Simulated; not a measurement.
# S8Na4As4, PBE: a self-consistent calculation at fixed positions

Program: an electronic-structure code (development build), plane waves with its own PAW datasets. The cell matches entry 2107325 of the Crystallography Open Database, at 1.049 times its volume per atom.

## Input

Lengths are in Å, energies in eV and positions fractional. Keys for the starting density, mixing and convergence are left out.

```yaml
crystal:
  lattice:
    - [4.214497, 0.0, 4.206256]
    - [0.0, 11.473861, 0.0]
    - [-3.786008, 0.0, 4.206256]
  atoms:
    - { symbol: S, position: [0.5922, 0.1242, 0.2247] }
    - { symbol: S, position: [0.4078, 0.6242, 0.2753] }
    - { symbol: S, position: [0.4078, 0.8758, 0.7753] }
    - { symbol: S, position: [0.5922, 0.3758, 0.7247] }
    - { symbol: Na, position: [0.5095, 0.1246, 0.7313] }
    - { symbol: Na, position: [0.4905, 0.6246, 0.7687] }
    - { symbol: Na, position: [0.4905, 0.8754, 0.2687] }
    - { symbol: Na, position: [0.5095, 0.3754, 0.2313] }
    - { symbol: S, position: [0.0232, 0.1607, 0.6303] }
    - { symbol: S, position: [0.9768, 0.6607, 0.8697] }
    - { symbol: S, position: [0.9768, 0.8393, 0.3697] }
    - { symbol: S, position: [0.0232, 0.3393, 0.1303] }
    - { symbol: As, position: [0.9606, 0.1416, 0.2221] }
    - { symbol: As, position: [0.0394, 0.6416, 0.2779] }
    - { symbol: As, position: [0.0394, 0.8584, 0.7779] }
    - { symbol: As, position: [0.9606, 0.3584, 0.7221] }
kpoints:
  mp_grid: { grid: [3, 2, 3], shift: [0.0, 0.0, 0.0] }
magnetization:
  spin_polarized: false
scf:
  occupations: { method: fermi_dirac }
  lower_state_search: "off"
hamiltonian:
  pseudopotentials: { kind: paw }
  xc: pbe
basis:
  ecutwfc: 420
```

## Result

- Free energy: -32596.4263 eV per cell, -2037.2766 eV per atom (its zero depends on the PAW datasets)
- Energy extrapolated to zero smearing: -32596.4260 eV per cell
- Valence electrons: 144
- k-points at the start of the run: 10
- Spin: not polarised

Electrons near each atom are the smooth valence density's integral over a sphere (radii in Å: S 1.32, Na 1.40, As 1.40). The spheres may overlap, only waves up to 11 Å⁻¹ are summed, and the values aren't ionic charges.

| Atom | Electrons |
|---|---|
| S 1 | 5.36 |
| S 2 | 5.36 |
| S 3 | 5.36 |
| S 4 | 5.36 |
| Na 5 | 8.24 |
| Na 6 | 8.24 |
| Na 7 | 8.24 |
| Na 8 | 8.24 |
| S 9 | 5.31 |
| S 10 | 5.31 |
| S 11 | 5.31 |
| S 12 | 5.31 |
| As 13 | 14.03 |
| As 14 | 14.03 |
| As 15 | 14.03 |
| As 16 | 14.03 |

Long-wave Fourier components of the smooth valence density, as the integral over the cell of the density times exp(-iG·r), in electrons:

| h k l | d, Å | Re | Im |
|---|---|---|---|
| 1 0 0 | 5.947 | 21.5 | 0.00 |
| 0 2 0 | 5.737 | -18.8 | 0.00 |
| 1 1 0 | 5.280 | 16.0 | 0.00 |
| 1 -1 0 | 5.280 | -16.0 | 0.00 |
| 0 1 1 | 5.070 | -1.48 | 0.00 |
| 0 1 -1 | 5.070 | -1.48 | 0.00 |
| 1 2 0 | 4.129 | -16.2 | 0.00 |
| 1 -2 0 | 4.129 | -16.2 | 0.00 |
| 0 2 1 | 4.026 | -20.7 | 0.00 |
| 0 2 -1 | 4.026 | 20.7 | 0.00 |
| 1 1 1 | 3.949 | 13.1 | 0.00 |
| 1 -1 1 | 3.949 | 13.1 | 0.00 |
| 1 1 -1 | 3.773 | -11.2 | 0.00 |
| 1 -1 -1 | 3.773 | -11.2 | 0.00 |

This state isn't known to be the ground state.
